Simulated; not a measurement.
# Pb2Fe2O6, r2SCAN: a self-consistent calculation at fixed positions

Program: an electronic-structure code (development build), plane waves with its own PAW datasets. The cell is a known structure type with other elements put in, then strained and with its atoms displaced. It was generated, and needn't be a real material.

## Input

Lengths are in Å, energies in eV and positions fractional. Keys for the starting density, mixing and convergence are left out.

```yaml
crystal:
  lattice:
    - [3.378005, 0.084453, 0.013608]
    - [-1.615864, 2.857547, -0.002483]
    - [0.049796, 0.018257, 12.239485]
  atoms:
    - { symbol: Pb, position: [0.026433, 0.030565, 0.004825] }
    - { symbol: Pb, position: [0.026261, 0.035683, 0.493803] }
    - { symbol: Fe, position: [0.683443, 0.342653, 0.240353] }
    - { symbol: Fe, position: [0.334453, 0.673786, 0.752863] }
    - { symbol: O, position: [0.649263, 0.349252, 0.086376] }
    - { symbol: O, position: [0.33915, 0.702293, 0.581406] }
    - { symbol: O, position: [0.627691, 0.304153, 0.412396] }
    - { symbol: O, position: [0.295278, 0.685819, 0.91581] }
    - { symbol: O, position: [0.968085, 0.976132, 0.264833] }
    - { symbol: O, position: [0.025727, 0.012541, 0.745058] }
kpoints:
  mp_grid: { grid: [6, 6, 2], shift: [0.0, 0.5, 0.5] }
magnetization:
  spin_polarized: false
scf:
  occupations: { method: fermi_dirac }
  lower_state_search: "off"
hamiltonian:
  pseudopotentials: { kind: paw }
  xc: r2scan
basis:
  ecutwfc: 500
```

## Result

- Free energy: -36216.7527 eV per cell, -3621.6753 eV per atom (its zero depends on the PAW datasets)
- Energy extrapolated to zero smearing: -36216.6527 eV per cell
- Valence electrons: 96
- k-points at the start of the run: 36
- Spin: not polarised

Electrons near each atom are the smooth valence density's integral over a sphere (radii in Å: Pb 1.40, Fe 1.40, O 0.95). The spheres may overlap, only waves up to 11 Å⁻¹ are summed, and the values aren't ionic charges.

| Atom | Electrons |
|---|---|
| Pb 1 | 12.29 |
| Pb 2 | 12.24 |
| Fe 3 | 16.27 |
| Fe 4 | 16.09 |
| O 5 | 5.78 |
| O 6 | 5.70 |
| O 7 | 5.74 |
| O 8 | 5.74 |
| O 9 | 5.68 |
| O 10 | 5.68 |

Long-wave Fourier components of the smooth valence density, as its integral over the cell times exp(-iG·r), in electrons:

| h k l | d, Å | Re | Im |
|---|---|---|---|
| 0 0 1 | 12.239 | 0.46 | -1.13 |
| 0 0 2 | 6.120 | -6.00 | -0.17 |
| 0 0 3 | 4.080 | -1.24 | -2.28 |
| 0 0 4 | 3.060 | 36.6 | 0.87 |
| 1 0 0 | 2.982 | 3.78 | -2.86 |
| 1 0 1 | 2.903 | 29.2 | -0.04 |
| 0 1 0 | 2.897 | 4.55 | -1.53 |
| 1 0 -1 | 2.892 | -28.2 | 0.69 |
| 1 -1 0 | 2.854 | 1.53 | -1.41 |
| 0 1 1 | 2.821 | -28.2 | 1.22 |
| 0 1 -1 | 2.817 | 23.7 | -1.06 |
| 1 -1 1 | 2.783 | -25.7 | -3.04 |
| 1 -1 -1 | 2.777 | 23.9 | 0.45 |
| 1 0 2 | 2.690 | 12.5 | -2.25 |

This state isn't known to be the ground state.
